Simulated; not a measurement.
# SnSe4Ni2Zn, revPBE +U: a self-consistent calculation at fixed positions

Program: an electronic-structure code (development build), plane waves with its own PAW datasets. The cell is a known structure type with other elements put in, then strained and with its atoms displaced. It was generated, and needn't be a real material.

## Input

Lengths are in Å, energies in eV and positions fractional. Keys for the starting density, mixing and convergence are left out.

```yaml
crystal:
  lattice:
    - [-0.002743, 5.679363, 0.046784]
    - [5.698901, -0.002743, -0.013417]
    - [2.861451, 2.791684, -5.651984]
  atoms:
    - { symbol: Sn, position: [0.49112, 0.501753, 0.998158] }
    - { symbol: Se, position: [0.630746, 0.620184, 0.258986] }
    - { symbol: Se, position: [0.367981, 0.88648, 0.74748] }
    - { symbol: Se, position: [0.11091, 0.111581, 0.255009] }
    - { symbol: Se, position: [0.889826, 0.374084, 0.733733] }
    - { symbol: Ni, position: [0.735254, 0.253693, 0.508585] }
    - { symbol: Ni, position: [0.249642, 0.736685, 0.505322] }
    - { symbol: Zn, position: [0.996745, 0.998002, 0.007344] }
kpoints:
  mp_grid: { grid: [4, 4, 3], shift: [0.0, 0.0, 0.5] }
magnetization:
  spin_polarized: true
scf:
  occupations: { method: fermi_dirac, width: 0.0164 }
hamiltonian:
  pseudopotentials: { kind: paw }
  xc: revpbe
  hubbard:
    projectors: all-electron-ortho-atomic
    sites: [{ species: Ni, l: d, u_eff: 1.18 }]
    double_counting: amf
basis:
  ecutwfc: 420
```

## Result

- Free energy: -42935.3753 eV per cell, -5366.9219 eV per atom (its zero depends on the PAW datasets)
- Energy extrapolated to zero smearing: -42935.3750 eV per cell
- Valence electrons: 126
- k-points at the start of the run: 26
- Spin: collinear
- Total spin moment of the cell: about 2.1 μB

Electrons near each atom are the smooth valence density's integral over a sphere (radii in Å: Sn 1.40, Se 1.40, Ni 1.38, Zn 1.40). The spheres may overlap, only waves up to 11 Å⁻¹ are summed, and the values aren't ionic charges. The spin moments are the program's own, from other spheres that don't overlap.

| Atom | Electrons | Spin moment, μB |
|---|---|---|
| Sn 1 | 12.33 | -0.01 |
| Se 2 | 15.18 | 0.03 |
| Se 3 | 15.18 | 0.03 |
| Se 4 | 15.14 | 0.04 |
| Se 5 | 15.15 | 0.04 |
| Ni 6 | 17.51 | 0.85 |
| Ni 7 | 17.43 | 0.88 |
| Zn 8 | 11.39 | 0.00 |

Long-wave Fourier components of the smooth valence density, as its integral over the cell times exp(-iG·r), in electrons:

| h k l | d, Å | Re | Im |
|---|---|---|---|
| 0 0 1 | 5.668 | -13.6 | 1.04 |
| 1 0 0 | 5.111 | 0.28 | -0.60 |
| 0 1 1 | 5.101 | 3.59 | 0.51 |
| 0 1 0 | 5.082 | -1.31 | -0.03 |
| 1 0 1 | 5.044 | 2.28 | -1.98 |
| 1 -1 0 | 4.024 | -10.7 | -0.80 |
| 1 1 1 | 4.021 | -10.8 | -1.59 |
| 1 -1 -1 | 3.305 | 46.6 | 48.6 |
| 1 1 0 | 3.292 | 46.4 | -43.0 |
| 1 1 2 | 3.267 | 44.3 | 45.4 |
| 1 -1 1 | 3.258 | 45.3 | -46.0 |
| 1 0 -1 | 3.170 | -1.05 | -0.54 |
| 0 1 2 | 3.156 | -4.80 | 0.30 |
| 0 1 -1 | 3.143 | 1.34 | 1.04 |

This state isn't known to be the ground state.
